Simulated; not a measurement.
# Mn4P2, a composed functional: a self-consistent calculation at fixed positions

Program: an electronic-structure code (development build), plane waves with its own PAW datasets. The cell is a known structure type with other elements put in, at an estimated volume. It was generated, and needn't be a real material.

## Input

Lengths are in Å, energies in eV and positions fractional. Keys for the starting density, mixing and convergence are left out.

```yaml
crystal:
  lattice:
    - [3.669209, 0.0, 0.0]
    - [0.0, 3.669209, 0.0]
    - [0.0, 0.0, 6.111778]
  atoms:
    - { symbol: Mn, position: [0.0, 0.0, 0.0] }
    - { symbol: Mn, position: [0.5, 0.5, 0.0] }
    - { symbol: Mn, position: [0.5, 0.0, 0.67] }
    - { symbol: Mn, position: [0.0, 0.5, 0.33] }
    - { symbol: P, position: [0.5, 0.0, 0.265] }
    - { symbol: P, position: [0.0, 0.5, 0.735] }
kpoints:
  mp_grid: { grid: [3, 3, 2], shift: [0, 0, 0] }
magnetization:
  spin_polarized: false
scf:
  occupations: { method: fermi_dirac, width: 0.0742 }
hamiltonian:
  pseudopotentials: { kind: paw }
  xc:
    exchange: pbe
    correlation: pbe
    exx: { coeff: 0.17, omega: 0.121 }
total_charge: -1
basis:
  ecutwfc: 420
```

## Result

The hybrid ran on the mesh above. Its free energy and density were then corrected to a 5×5×3 mesh, by adding the change that a PBE run showed between the two meshes.

- Free energy: -17085.5612 eV per cell, -2847.5935 eV per atom (its zero depends on the PAW datasets)
- Valence electrons: 71
- k-points at the start of the run: 6
- Spin: not polarised

Electrons near each atom are the smooth valence density's integral over a sphere (radii in Å: Mn 1.40, P 1.39). The spheres may overlap, only waves up to 11 Å⁻¹ are summed, and the values aren't ionic charges.

| Atom | Electrons |
|---|---|
| Mn 1 | 15.05 |
| Mn 2 | 15.05 |
| Mn 3 | 14.58 |
| Mn 4 | 14.58 |
| P 5 | 4.92 |
| P 6 | 4.92 |

Long-wave Fourier components of the smooth valence density, as its integral over the cell times exp(-iG·r), in electrons:

| h k l | d, Å | Re | Im |
|---|---|---|---|
| 0 0 1 | 6.112 | 13.4 | 0.00 |
| 0 1 1 | 3.146 | 0.00 | 15.0 |
| 0 1 -1 | 3.146 | 0.00 | -15.0 |
| 1 0 1 | 3.146 | 0.00 | -15.0 |
| 1 0 -1 | 3.146 | 0.00 | 15.0 |
| 0 0 2 | 3.056 | 6.27 | 0.00 |
| 1 1 0 | 2.595 | -2.40 | 0.00 |
| 1 -1 0 | 2.595 | -2.40 | 0.00 |
| 1 1 1 | 2.388 | 26.2 | 0.00 |
| 1 1 -1 | 2.388 | 26.2 | 0.00 |
| 1 -1 1 | 2.388 | 26.2 | 0.00 |
| 1 -1 -1 | 2.388 | 26.2 | 0.00 |
| 0 1 2 | 2.348 | 0.00 | -14.3 |
| 0 1 -2 | 2.348 | 0.00 | 14.3 |

This state isn't known to be the ground state.
